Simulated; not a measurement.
# Ba4Ge2S8, a composed functional: a self-consistent calculation at fixed positions

Program: an electronic-structure code (development build), plane waves with its own PAW datasets. The cell is a known structure type with other elements put in, then strained and with its atoms displaced. It was generated, and needn't be a real material.

## Input

Lengths are in Å, energies in eV and positions fractional. Keys for the starting density, mixing and convergence are left out.

```yaml
crystal:
  lattice:
    - [6.574751, -0.240846, -0.006155]
    - [-0.24422, 6.856207, -0.06854]
    - [-2.833769, 0.019788, 8.349095]
  atoms:
    - { symbol: Ba, position: [0.280288, 0.250112, 0.071392] }
    - { symbol: Ba, position: [0.716252, 0.743046, 0.916828] }
    - { symbol: Ba, position: [0.217876, 0.250961, 0.545626] }
    - { symbol: Ba, position: [0.76896, 0.745558, 0.440872] }
    - { symbol: Ge, position: [0.781751, 0.269849, 0.704846] }
    - { symbol: Ge, position: [0.211219, 0.747279, 0.292149] }
    - { symbol: S, position: [0.632452, 0.251681, 0.457465] }
    - { symbol: S, position: [0.383888, 0.750017, 0.556814] }
    - { symbol: S, position: [0.990532, 0.487207, 0.222695] }
    - { symbol: S, position: [0.016727, 0.997665, 0.774739] }
    - { symbol: S, position: [0.003857, 0.524163, 0.760286] }
    - { symbol: S, position: [0.013461, 0.017856, 0.232579] }
    - { symbol: S, position: [0.597834, 0.259904, 0.86434] }
    - { symbol: S, position: [0.41109, 0.750464, 0.134668] }
kpoints:
  mp_grid: { grid: [3, 3, 2], shift: [0.5, 0.5, 0.5] }
magnetization:
  spin_polarized: false
scf:
  occupations: { method: gaussian, width: 0.2078 }
  lower_state_search: "off"
hamiltonian:
  pseudopotentials: { kind: paw }
  xc:
    exchange: { pbe: { weight: 1.0, kappa: 1.043, mu: 0.2107 } }
    correlation: { pbe: { weight: 1.0, beta: 0.0345 } }
basis:
  ecutwfc: 420
```

## Result

- Free energy: -39731.7008 eV per cell, -2837.9786 eV per atom (its zero depends on the PAW datasets)
- Energy extrapolated to zero smearing: -39731.7008 eV per cell
- Valence electrons: 116
- k-points at the start of the run: 9
- Spin: not polarised

Electrons near each atom are the smooth valence density's integral over a sphere (radii in Å: Ba 1.40, Ge 1.40, S 1.32). The spheres may overlap, only waves up to 11 Å⁻¹ are summed, and the values aren't ionic charges.

| Atom | Electrons |
|---|---|
| Ba 1 | 7.35 |
| Ba 2 | 7.34 |
| Ba 3 | 7.37 |
| Ba 4 | 7.38 |
| Ge 5 | 13.63 |
| Ge 6 | 13.43 |
| S 7 | 5.51 |
| S 8 | 5.38 |
| S 9 | 5.42 |
| S 10 | 5.33 |
| S 11 | 5.46 |
| S 12 | 5.39 |
| S 13 | 5.47 |
| S 14 | 5.42 |

Long-wave Fourier components of the smooth valence density, as its integral over the cell times exp(-iG·r), in electrons:

| h k l | d, Å | Re | Im |
|---|---|---|---|
| 0 0 1 | 8.345 | -8.64 | 0.39 |
| 0 1 0 | 6.842 | -2.70 | -0.03 |
| 1 0 0 | 6.211 | 9.62 | -0.01 |
| 1 0 -1 | 5.994 | 24.3 | 0.02 |
| 0 1 -1 | 5.344 | -23.3 | 1.79 |
| 0 1 1 | 5.239 | 24.1 | -1.30 |
| 1 -1 0 | 4.780 | -9.55 | -2.13 |
| 1 -1 -1 | 4.643 | 8.25 | 0.16 |
| 1 1 0 | 4.436 | 9.87 | -3.38 |
| 1 1 -1 | 4.385 | -10.1 | -0.02 |
| 1 0 1 | 4.355 | -25.8 | -1.43 |
| 0 0 2 | 4.173 | -14.4 | -0.25 |
| 1 0 -2 | 4.136 | -11.8 | -0.04 |
| 1 -1 1 | 3.783 | 7.37 | -0.71 |

This state isn't known to be the ground state.
